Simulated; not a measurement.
# Cu2O2, a composed functional: a self-consistent calculation at fixed positions

Program: an electronic-structure code (development build), plane waves with its own PAW datasets. The cell is strained, with displaced atoms. It was generated, and needn't be a real material.

## Input

Lengths are in Å, energies in eV and positions fractional. Keys for the starting density, mixing and convergence are left out.

```yaml
crystal:
  lattice:
    - [2.321862, 1.69056, 0.00256]
    - [2.338777, -1.713729, 0.013178]
    - [0.849662, 0.011373, -5.033084]
  atoms:
    - { symbol: Cu, position: [0.486001, 0.054608, 0.906995] }
    - { symbol: Cu, position: [0.982195, 0.508769, 0.483028] }
    - { symbol: O, position: [0.490446, 0.517024, 0.739258] }
    - { symbol: O, position: [0.581245, 0.394818, 0.262605] }
kpoints:
  mp_grid: { grid: [4, 4, 2], shift: [0, 0, 0] }
magnetization:
  spin_polarized: false
scf:
  occupations: { method: fermi_dirac }
hamiltonian:
  pseudopotentials: { kind: paw }
  xc: { exchange: pbesol, correlation: pbesol, exx: { coeff: 0.375 } }
basis:
  ecutwfc: 420
```

## Result

The hybrid ran on the mesh above. Its free energy and density were then corrected to a 7×6×4 mesh, by adding the change that a PBEsol run showed between the two meshes.

- Free energy: -14326.9017 eV per cell, -3581.7254 eV per atom (its zero depends on the PAW datasets)
- Valence electrons: 50
- k-points at the start of the run: 20
- Spin: not polarised

Electrons near each atom are the smooth valence density's integral over a sphere (radii in Å: Cu 1.40, O 0.95). The spheres may overlap, only waves up to 11 Å⁻¹ are summed, and the values aren't ionic charges.

| Atom | Electrons |
|---|---|
| Cu 1 | 20.24 |
| Cu 2 | 19.52 |
| O 3 | 6.12 |
| O 4 | 5.64 |

Long-wave Fourier components of the smooth valence density, as its integral over the cell times exp(-iG·r), in electrons:

| h k l | d, Å | Re | Im |
|---|---|---|---|
| 0 0 1 | 5.036 | -3.48 | 7.52 |
| 0 1 0 | 2.750 | -8.16 | -6.09 |
| 1 0 0 | 2.722 | -7.88 | 2.15 |
| 0 0 2 | 2.518 | 10.4 | 15.2 |
| 0 1 1 | 2.514 | 23.9 | 3.19 |
| 1 0 1 | 2.503 | -20.6 | -11.7 |
| 0 1 -1 | 2.325 | 23.1 | -11.3 |
| 1 1 0 | 2.299 | -17.7 | 2.84 |
| 1 0 -1 | 2.299 | -25.1 | 6.31 |
| 1 1 1 | 2.234 | 0.66 | -1.94 |
| 1 1 -1 | 1.973 | 2.72 | 7.81 |
| 1 0 2 | 1.950 | 12.3 | -8.33 |
| 0 1 2 | 1.949 | 1.97 | 7.95 |
| 1 1 2 | 1.855 | -22.3 | -11.6 |

This state isn't known to be the ground state.
